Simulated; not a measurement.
# Se4Cl4Nb2, LC-ωPBE: a self-consistent calculation at fixed positions

Program: an electronic-structure code (development build), plane waves with its own PAW datasets. The cell is a known structure type with other elements put in, at an estimated volume. It was generated, and needn't be a real material.

## Input

Lengths are in Å, energies in eV and positions fractional. Keys for the starting density, mixing and convergence are left out.

```yaml
crystal:
  lattice:
    - [-0.773124, 0.0, 6.388768]
    - [-0.386562, -5.675003, 3.194384]
    - [6.04933, 0.0, 3.194384]
  atoms:
    - { symbol: Se, position: [0.856, 0.0, 0.326] }
    - { symbol: Se, position: [0.144, 0.0, 0.674] }
    - { symbol: Cl, position: [0.431, 0.584, 0.234] }
    - { symbol: Cl, position: [0.985, 0.584, 0.766] }
    - { symbol: Cl, position: [0.569, 0.416, 0.766] }
    - { symbol: Cl, position: [0.015, 0.416, 0.234] }
    - { symbol: Nb, position: [0.13, 0.74, 0.0] }
    - { symbol: Nb, position: [0.87, 0.26, 0.0] }
    - { symbol: Se, position: [0.657, 0.0, 0.146] }
    - { symbol: Se, position: [0.343, 0.0, 0.854] }
kpoints:
  mp_grid: { grid: [2, 2, 2], shift: [0, 0, 0] }
magnetization:
  spin_polarized: false
scf:
  occupations: { method: fermi_dirac, width: 0.0215 }
hamiltonian:
  pseudopotentials: { kind: paw }
  xc: lc_wpbe
basis:
  ecutwfc: 420
```

## Result

The hybrid ran on the mesh above. Its free energy and density were then corrected to a 4×3×3 mesh, by adding the change that a PBE run showed between the two meshes.

- Free energy: -35313.5944 eV per cell, -3531.3594 eV per atom (its zero depends on the PAW datasets)
- Valence electrons: 118
- k-points at the start of the run: 6
- Spin: not polarised

Electrons near each atom are the smooth valence density's integral over a sphere (radii in Å: Se 1.40, Cl 1.28, Nb 1.40). The spheres may overlap, only waves up to 11 Å⁻¹ are summed, and the values aren't ionic charges.

| Atom | Electrons |
|---|---|
| Se 1 | 15.48 |
| Se 2 | 15.48 |
| Cl 3 | 6.26 |
| Cl 4 | 6.26 |
| Cl 5 | 6.26 |
| Cl 6 | 6.26 |
| Nb 7 | 11.27 |
| Nb 8 | 11.27 |
| Se 9 | 15.49 |
| Se 10 | 15.49 |

Long-wave Fourier components of the smooth valence density, as the integral over the cell of the density times exp(-iG·r), in electrons:

| h k l | d, Å | Re | Im |
|---|---|---|---|
| 0 0 1 | 6.389 | 28.5 | 0.00 |
| 0 1 0 | 5.675 | 35.0 | 0.00 |
| 1 0 0 | 5.312 | 16.7 | 0.00 |
| 1 1 0 | 5.312 | 16.7 | 0.00 |
| 1 0 1 | 4.919 | 28.1 | 0.00 |
| 1 1 1 | 4.919 | 28.1 | 0.00 |
| 0 1 1 | 4.243 | 1.33 | 0.00 |
| 0 1 -1 | 4.243 | 1.33 | 0.00 |
| 1 0 -1 | 3.568 | -31.9 | 0.00 |
| 1 1 -1 | 3.568 | -31.9 | 0.00 |
| 1 0 2 | 3.224 | 7.47 | 0.00 |
| 1 1 2 | 3.224 | 7.47 | 0.00 |
| 1 2 0 | 3.202 | -10.9 | 0.00 |
| 1 -1 0 | 3.202 | -10.9 | 0.00 |

This state isn't known to be the ground state.
